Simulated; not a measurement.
# Si4Zr2, PBE: a self-consistent calculation at fixed positions

Program: an electronic-structure code (development build), plane waves with its own PAW datasets. The cell is disordered. It was generated, and needn't be a real material.

## Input

Lengths are in Å, energies in eV and positions fractional. Keys for the starting density, mixing and convergence are left out.

```yaml
crystal:
  lattice:
    - [4.700306, -0.2972, -0.305541]
    - [-0.005765, 4.472414, 1.806647]
    - [0.510776, -0.74348, 4.768634]
  atoms:
    - { symbol: Si, position: [0.963218, 0.755002, 0.0515] }
    - { symbol: Si, position: [0.923125, 0.652064, 0.611612] }
    - { symbol: Zr, position: [0.43684, 0.643116, 0.336954] }
    - { symbol: Zr, position: [0.859378, 0.188027, 0.301699] }
    - { symbol: Si, position: [0.485437, 0.908507, 0.775423] }
    - { symbol: Si, position: [0.125796, 0.211032, 0.78235] }
kpoints:
  mp_grid: { grid: [4, 4, 4], shift: [0.5, 0.0, 0.0] }
magnetization:
  spin_polarized: false
scf:
  occupations: { method: fermi_dirac }
  lower_state_search: "off"
hamiltonian:
  pseudopotentials: { kind: paw }
  xc: pbe
basis:
  ecutwfc: 420
```

## Result

- Free energy: -10910.2062 eV per cell, -1818.3677 eV per atom (its zero depends on the PAW datasets)
- Energy extrapolated to zero smearing: -10910.1375 eV per cell
- Valence electrons: 40
- k-points at the start of the run: 32
- Spin: not polarised

Electrons near each atom are the smooth valence density's integral over a sphere (radii in Å: Si 1.40, Zr 1.40). The spheres may overlap, only waves up to 11 Å⁻¹ are summed, and the values aren't ionic charges.

| Atom | Electrons |
|---|---|
| Si 1 | 3.82 |
| Si 2 | 3.68 |
| Zr 3 | 10.26 |
| Zr 4 | 10.21 |
| Si 5 | 3.44 |
| Si 6 | 3.65 |

Long-wave Fourier components of the smooth valence density, as its integral over the cell times exp(-iG·r), in electrons:

| h k l | d, Å | Re | Im |
|---|---|---|---|
| 0 0 1 | 4.716 | -6.03 | -10.3 |
| 1 0 0 | 4.691 | 1.30 | 3.10 |
| 0 1 0 | 4.676 | -0.86 | 2.15 |
| 0 1 1 | 3.787 | 1.59 | 2.04 |
| 1 -1 0 | 3.487 | -1.23 | 11.3 |
| 1 0 1 | 3.452 | 5.93 | 0.37 |
| 1 0 -1 | 3.212 | -1.24 | -1.81 |
| 1 1 0 | 3.161 | 8.50 | -5.00 |
| 0 1 -1 | 2.993 | 2.76 | -2.18 |
| 1 -1 -1 | 2.978 | -8.60 | -5.62 |
| 1 1 1 | 2.916 | -6.61 | -8.85 |
| 1 -1 1 | 2.657 | 8.42 | -3.00 |
| 1 1 -1 | 2.407 | -0.77 | 9.54 |
| 0 0 2 | 2.358 | -5.47 | 6.00 |

This state isn't known to be the ground state.
